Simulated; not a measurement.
# Pt4Hg2Se6, a composed functional: a self-consistent calculation at fixed positions

Program: an electronic-structure code (development build), plane waves with its own PAW datasets. The cell is strained, with displaced atoms. It was generated, and needn't be a real material.

## Input

Lengths are in Å, energies in eV and positions fractional. Keys for the starting density, mixing and convergence are left out.

```yaml
crystal:
  lattice:
    - [7.210931, 0.066247, -0.11925]
    - [0.066247, 7.522193, -0.092854]
    - [-0.085944, -0.06692, 5.354954]
  atoms:
    - { symbol: Pt, position: [0.012967, 0.000856, 0.011133] }
    - { symbol: Pt, position: [0.48936, 0.012824, 0.992687] }
    - { symbol: Pt, position: [0.992511, 0.494749, 0.970433] }
    - { symbol: Pt, position: [0.498411, 0.498788, 0.974026] }
    - { symbol: Hg, position: [0.351909, 0.65073, 0.325853] }
    - { symbol: Hg, position: [0.665983, 0.332784, 0.646324] }
    - { symbol: Se, position: [0.807459, 0.170828, 0.2307] }
    - { symbol: Se, position: [0.824932, 0.649558, 0.255543] }
    - { symbol: Se, position: [0.356498, 0.18427, 0.250679] }
    - { symbol: Se, position: [0.165218, 0.825575, 0.762908] }
    - { symbol: Se, position: [0.641234, 0.825188, 0.73982] }
    - { symbol: Se, position: [0.179376, 0.351482, 0.750736] }
kpoints:
  mp_grid: { grid: [3, 3, 4], shift: [0.0, 0.5, 0.0] }
magnetization:
  spin_polarized: false
scf:
  occupations: { method: fermi_dirac }
  lower_state_search: "off"
hamiltonian:
  pseudopotentials: { kind: paw }
  xc: { exchange: r2scan, correlation: pbesol }
basis:
  ecutwfc: 500
```

## Result

- Free energy: -110782.9538 eV per cell, -9231.9128 eV per atom (its zero depends on the PAW datasets)
- Energy extrapolated to zero smearing: -110782.8232 eV per cell
- Valence electrons: 208
- k-points at the start of the run: 19
- Spin: not polarised

Electrons near each atom are the smooth valence density's integral over a sphere (radii in Å: Pt 1.40, Hg 1.40, Se 1.40). The spheres may overlap, only waves up to 11 Å⁻¹ are summed, and the values aren't ionic charges.

| Atom | Electrons |
|---|---|
| Pt 1 | 17.14 |
| Pt 2 | 17.30 |
| Pt 3 | 17.31 |
| Pt 4 | 16.92 |
| Hg 5 | 18.56 |
| Hg 6 | 18.59 |
| Se 7 | 15.09 |
| Se 8 | 15.04 |
| Se 9 | 15.32 |
| Se 10 | 15.19 |
| Se 11 | 15.08 |
| Se 12 | 15.37 |

Long-wave Fourier components of the smooth valence density, as the integral over the cell of the density times exp(-iG·r), in electrons:

| h k l | d, Å | Re | Im |
|---|---|---|---|
| 0 1 0 | 7.520 | -10.9 | -3.22 |
| 1 0 0 | 7.207 | -12.8 | 0.15 |
| 0 0 1 | 5.352 | 43.5 | 3.35 |
| 1 1 0 | 5.249 | 7.06 | 1.57 |
| 1 -1 0 | 5.159 | -4.82 | -2.96 |
| 0 1 -1 | 4.411 | 13.4 | 1.96 |
| 1 0 -1 | 4.364 | 6.20 | -6.83 |
| 0 1 1 | 4.311 | 7.10 | -3.75 |
| 1 0 1 | 4.232 | 14.6 | -2.17 |
| 1 1 -1 | 3.826 | -14.0 | 1.85 |
| 0 2 0 | 3.760 | 2.76 | -1.73 |
| 1 -1 -1 | 3.726 | 6.15 | 1.13 |
| 1 -1 1 | 3.702 | 2.67 | -4.40 |
| 1 1 1 | 3.674 | -9.54 | -4.13 |

This state isn't known to be the ground state.
